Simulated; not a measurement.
# O4H2Be5, r2SCAN: a self-consistent calculation at fixed positions

Program: an electronic-structure code (development build), plane waves with its own PAW datasets. The cell is a known structure type with other elements put in, at an estimated volume, with no exact symmetry. It was generated, and needn't be a real material.

## Input

Lengths are in Å, energies in eV and positions fractional. Keys for the starting density, mixing and convergence are left out.

```yaml
crystal:
  lattice:
    - [4.362911, 0.0, 0.0]
    - [-0.396044, 4.526777, 0.0]
    - [-1.05473, 1.901135, 5.465354]
  atoms:
    - { symbol: O, position: [0.126, 0.462, 0.532] }
    - { symbol: H, position: [0.3456, 0.5362, 0.4391] }
    - { symbol: Be, position: [0.5956, 0.7019, 0.5981] }
    - { symbol: Be, position: [0.9508, 0.0316, 0.2733] }
    - { symbol: Be, position: [0.1546, 0.8725, 0.803] }
    - { symbol: O, position: [0.51, 0.291, 0.439] }
    - { symbol: Be, position: [0.7808, 0.6601, 0.0717] }
    - { symbol: O, position: [0.856, 0.213, 0.848] }
    - { symbol: O, position: [0.311, 0.741, 0.209] }
    - { symbol: H, position: [0.0, 0.0, 0.0] }
    - { symbol: Be, position: [0.3276, 0.2342, 0.0077] }
kpoints:
  mp_grid: { grid: [4, 4, 4], shift: [0.0, 0.0, 0.5] }
magnetization:
  spin_polarized: false
scf:
  occupations: { method: gaussian, width: 0.0611 }
  lower_state_search: "off"
hamiltonian:
  pseudopotentials: { kind: paw }
  xc: r2scan
basis:
  ecutwfc: 500
```

## Result

- Free energy: -2754.4721 eV per cell, -250.4066 eV per atom (its zero depends on the PAW datasets)
- Energy extrapolated to zero smearing: -2754.4704 eV per cell
- Valence electrons: 36
- k-points at the start of the run: 32
- Spin: not polarised

Electrons near each atom are the smooth valence density's integral over a sphere (radii in Å: O 0.95, H 0.66, Be 1.31). The spheres may overlap, only waves up to 11 Å⁻¹ are summed, and the values aren't ionic charges.

| Atom | Electrons |
|---|---|
| O 1 | 5.56 |
| H 2 | 0.90 |
| Be 3 | 1.28 |
| Be 4 | 1.34 |
| Be 5 | 1.39 |
| O 6 | 5.44 |
| Be 7 | 1.39 |
| O 8 | 5.53 |
| O 9 | 5.52 |
| H 10 | 0.79 |
| Be 11 | 1.40 |

Long-wave Fourier components of the smooth valence density, as its integral over the cell times exp(-iG·r), in electrons:

| h k l | d, Å | Re | Im |
|---|---|---|---|
| 0 0 1 | 5.465 | -4.36 | -1.97 |
| 1 0 0 | 4.290 | 0.46 | -4.45 |
| 0 1 0 | 4.276 | -4.63 | -4.65 |
| 0 1 1 | 4.080 | 14.4 | 4.33 |
| 1 0 -1 | 3.672 | 9.88 | -2.14 |
| 1 -1 -1 | 3.201 | 2.75 | 1.05 |
| 1 0 1 | 3.140 | -2.57 | 9.98 |
| 1 -1 0 | 3.073 | -6.20 | 4.88 |
| 1 1 0 | 2.986 | 6.63 | 3.46 |
| 0 1 -1 | 2.932 | 0.84 | 2.80 |
| 1 1 1 | 2.761 | 6.92 | -9.46 |
| 0 1 2 | 2.748 | 3.44 | -4.41 |
| 0 0 2 | 2.733 | 2.82 | 3.30 |
| 1 -1 -2 | 2.529 | 1.49 | -2.66 |

This state isn't known to be the ground state.
